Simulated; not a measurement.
# FeKS2O8, PBE: a self-consistent calculation at fixed positions

Program: an electronic-structure code (development build), plane waves with its own PAW datasets. The cell is disordered. It was generated, and needn't be a real material.

## Input

Lengths are in Å, energies in eV and positions fractional. Keys for the starting density, mixing and convergence are left out.

```yaml
crystal:
  lattice:
    - [6.291385, -0.126864, -0.587909]
    - [0.19338, 4.863517, 0.879483]
    - [0.342869, -0.238387, 5.376323]
  atoms:
    - { symbol: Fe, position: [0.639553, 0.81712, 0.981781] }
    - { symbol: K, position: [0.267855, 0.668566, 0.556488] }
    - { symbol: S, position: [0.766065, 0.665908, 0.526095] }
    - { symbol: S, position: [0.267116, 0.071987, 0.972181] }
    - { symbol: O, position: [0.034424, 0.180872, 0.460379] }
    - { symbol: O, position: [0.013957, 0.771056, 0.975645] }
    - { symbol: O, position: [0.506084, 0.155533, 0.638283] }
    - { symbol: O, position: [0.212241, 0.474997, 0.081536] }
    - { symbol: O, position: [0.922284, 0.480661, 0.224738] }
    - { symbol: O, position: [0.693653, 0.217985, 0.284662] }
    - { symbol: O, position: [0.841279, 0.247474, 0.721662] }
    - { symbol: O, position: [0.545306, 0.346541, 0.967147] }
kpoints:
  mp_grid: { grid: [3, 4, 4], shift: [0.5, 0.0, 0.5] }
magnetization:
  spin_polarized: false
scf:
  occupations: { method: fermi_dirac }
  lower_state_search: "off"
hamiltonian:
  pseudopotentials: { kind: paw }
  xc: pbe
basis:
  ecutwfc: 420
```

## Result

- Free energy: -12329.1574 eV per cell, -1027.4298 eV per atom (its zero depends on the PAW datasets)
- Energy extrapolated to zero smearing: -12328.9436 eV per cell
- Valence electrons: 85
- k-points at the start of the run: 24
- Spin: not polarised

Electrons near each atom are the smooth valence density's integral over a sphere (radii in Å: Fe 1.40, K 1.40, S 1.32, O 0.95). The spheres may overlap, only waves up to 11 Å⁻¹ are summed, and the values aren't ionic charges.

| Atom | Electrons |
|---|---|
| Fe 1 | 14.82 |
| K 2 | 7.86 |
| S 3 | 4.83 |
| S 4 | 4.86 |
| O 5 | 5.20 |
| O 6 | 5.30 |
| O 7 | 5.23 |
| O 8 | 5.26 |
| O 9 | 5.21 |
| O 10 | 5.18 |
| O 11 | 5.19 |
| O 12 | 5.26 |

Long-wave Fourier components of the smooth valence density, as its integral over the cell times exp(-iG·r), in electrons:

| h k l | d, Å | Re | Im |
|---|---|---|---|
| 1 0 0 | 6.317 | -2.78 | 10.8 |
| 0 0 1 | 5.340 | 12.4 | 2.50 |
| 0 1 0 | 4.900 | -2.53 | 0.14 |
| 1 0 -1 | 4.138 | -8.74 | 11.9 |
| 1 0 1 | 4.021 | -7.11 | -1.98 |
| 1 1 0 | 3.884 | -5.83 | 3.69 |
| 0 1 1 | 3.884 | -0.51 | 18.2 |
| 1 -1 0 | 3.860 | -7.26 | 5.26 |
| 0 1 -1 | 3.387 | 3.05 | 4.23 |
| 1 -1 -1 | 3.333 | 8.00 | -1.84 |
| 1 1 1 | 3.285 | -14.3 | 8.57 |
| 2 0 0 | 3.159 | -2.40 | -11.7 |
| 1 1 -1 | 3.014 | -12.1 | 2.64 |
| 1 -1 1 | 2.957 | 9.70 | 2.54 |

This state isn't known to be the ground state.
